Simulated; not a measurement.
# Br8PdGa2, a composed functional +U: a self-consistent calculation at fixed positions

Program: an electronic-structure code (development build), plane waves with its own PAW datasets. The cell is strained, with displaced atoms. It was generated, and needn't be a real material.

## Input

Lengths are in Å, energies in eV and positions fractional. Keys for the starting density, mixing and convergence are left out.

```yaml
crystal:
  lattice:
    - [6.39273, 4.079389, -0.006723]
    - [6.400282, -4.091238, -0.009672]
    - [0.577087, -0.003153, -7.263124]
  atoms:
    - { symbol: Br, position: [0.321074, 0.902805, 0.845328] }
    - { symbol: Br, position: [0.106573, 0.664278, 0.158898] }
    - { symbol: Br, position: [0.697456, 0.074892, 0.155912] }
    - { symbol: Br, position: [0.872725, 0.327128, 0.847165] }
    - { symbol: Br, position: [0.365242, 0.394331, 0.715806] }
    - { symbol: Br, position: [0.603578, 0.608228, 0.303161] }
    - { symbol: Pd, position: [0.999613, 0.008131, 0.995194], spin: 1.0 }
    - { symbol: Br, position: [0.173892, 0.16303, 0.36294] }
    - { symbol: Br, position: [0.837626, 0.827898, 0.627315] }
    - { symbol: Ga, position: [0.209569, 0.214592, 0.675254] }
    - { symbol: Ga, position: [0.781843, 0.812221, 0.329365] }
kpoints:
  mp_grid: { grid: [3, 3, 3], shift: [0.5, 0.0, 0.0] }
magnetization:
  spin_polarized: true
scf:
  occupations: { method: fermi_dirac }
  lower_state_search: "off"
hamiltonian:
  pseudopotentials: { kind: paw }
  xc:
    exchange: { pbe: { weight: 1.0, kappa: 0.862, mu: 0.2666 } }
    correlation: { pbe: 1.0 }
  hubbard:
    projectors: all-electron-ortho-atomic
    sites: [{ species: Pd, l: d, u_eff: 1.0 }]
basis:
  ecutwfc: 420
```

## Result

- Free energy: -37097.5367 eV per cell, -3372.5033 eV per atom (its zero depends on the PAW datasets)
- Energy extrapolated to zero smearing: -37097.5355 eV per cell
- Valence electrons: 100
- k-points at the start of the run: 14
- Spin: collinear, with every site's spin moment under 0.01 μB

Electrons near each atom are the smooth valence density's integral over a sphere (radii in Å: Br 1.40, Pd 1.40, Ga 1.40). The spheres may overlap, only waves up to 11 Å⁻¹ are summed, and the values aren't ionic charges.

| Atom | Electrons |
|---|---|
| Br 1 | 6.11 |
| Br 2 | 6.04 |
| Br 3 | 6.30 |
| Br 4 | 6.09 |
| Br 5 | 6.14 |
| Br 6 | 6.02 |
| Pd 7 | 17.34 |
| Br 8 | 6.04 |
| Br 9 | 6.11 |
| Ga 10 | 12.16 |
| Ga 11 | 12.33 |

Eigenvalues of the Hubbard occupation matrices (spin up; spin down):

- Pd 7 4d: 0.59 0.98 0.98 0.99 0.99; 0.59 0.98 0.98 0.99 0.99

Long-wave Fourier components of the smooth valence density, as its integral over the cell times exp(-iG·r), in electrons:

| h k l | d, Å | Re | Im |
|---|---|---|---|
| 0 0 1 | 7.262 | 7.28 | 0.37 |
| 0 1 0 | 6.885 | 24.2 | -0.58 |
| 1 0 0 | 6.874 | 23.2 | -0.06 |
| 1 1 0 | 6.376 | -3.79 | 0.71 |
| 0 1 1 | 5.110 | 34.2 | -2.84 |
| 1 0 1 | 5.102 | 34.8 | 0.69 |
| 1 1 1 | 4.995 | 38.8 | -1.22 |
| 0 1 -1 | 4.890 | -8.25 | 0.18 |
| 1 0 -1 | 4.889 | -7.52 | -0.91 |
| 1 1 -1 | 4.611 | 18.2 | -0.97 |
| 1 -1 0 | 4.085 | 36.6 | 3.92 |
| 1 2 0 | 3.773 | -7.65 | 0.46 |
| 2 1 0 | 3.768 | -4.94 | 2.40 |
| 0 0 2 | 3.631 | -10.6 | 1.96 |

This state isn't known to be the ground state.
